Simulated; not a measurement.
# Pb2, a composed functional: a self-consistent calculation at fixed positions

Program: an electronic-structure code (development build), plane waves with its own PAW datasets. The cell is a known structure type with other elements put in, then strained and with its atoms displaced. It was generated, and needn't be a real material.

## Input

Lengths are in Å, energies in eV and positions fractional. Keys for the starting density, mixing and convergence are left out.

```yaml
crystal:
  lattice:
    - [0.000922, 3.488255, 3.474642]
    - [3.49141, -0.00487, 3.480434]
    - [3.494239, 3.496876, -0.007698]
  atoms:
    - { symbol: Pb, position: [0.001214, 0.968171, 0.018971] }
    - { symbol: Pb, position: [0.25138, 0.24004, 0.239941] }
kpoints:
  mp_grid: { grid: [5, 5, 5], shift: [0.5, 0.5, 0.0] }
magnetization:
  spin_polarized: false
scf:
  occupations: { method: fermi_dirac, width: 0.0226 }
  lower_state_search: "off"
hamiltonian:
  pseudopotentials: { kind: paw }
  xc: { exchange: r2scan, correlation: pbesol }
basis:
  ecutwfc: 500
```

## Result

- Free energy: -23870.4215 eV per cell, -11935.2107 eV per atom (its zero depends on the PAW datasets)
- Energy extrapolated to zero smearing: -23870.4209 eV per cell
- Valence electrons: 28
- k-points at the start of the run: 63
- Spin: not polarised

Electrons near each atom are the smooth valence density's integral over a sphere (radii in Å: Pb 1.40). The spheres may overlap, only waves up to 11 Å⁻¹ are summed, and the values aren't ionic charges.

| Atom | Electrons |
|---|---|
| Pb 1 | 12.03 |
| Pb 2 | 12.03 |

Long-wave Fourier components of the smooth valence density, as its integral over the cell times exp(-iG·r), in electrons:

| h k l | d, Å | Re | Im |
|---|---|---|---|
| 0 0 1 | 4.037 | 10.2 | -10.7 |
| 0 1 0 | 4.032 | 10.0 | -7.70 |
| 1 1 1 | 4.025 | 8.46 | 10.2 |
| 1 0 0 | 4.024 | 9.51 | -9.67 |
| 1 0 1 | 3.495 | -0.06 | -1.55 |
| 0 1 1 | 3.492 | 0.04 | -0.39 |
| 1 1 0 | 3.481 | -0.15 | 1.18 |
| 1 1 2 | 2.472 | 11.8 | 0.79 |
| 0 1 -1 | 2.471 | 11.6 | 1.86 |
| 1 -1 0 | 2.469 | 11.7 | -1.64 |
| 1 0 -1 | 2.466 | 11.8 | 0.23 |
| 1 2 1 | 2.465 | 11.5 | 2.65 |
| 2 1 1 | 2.462 | 11.8 | 1.03 |
| 1 0 2 | 2.110 | 3.95 | 3.47 |

This state isn't known to be the ground state.
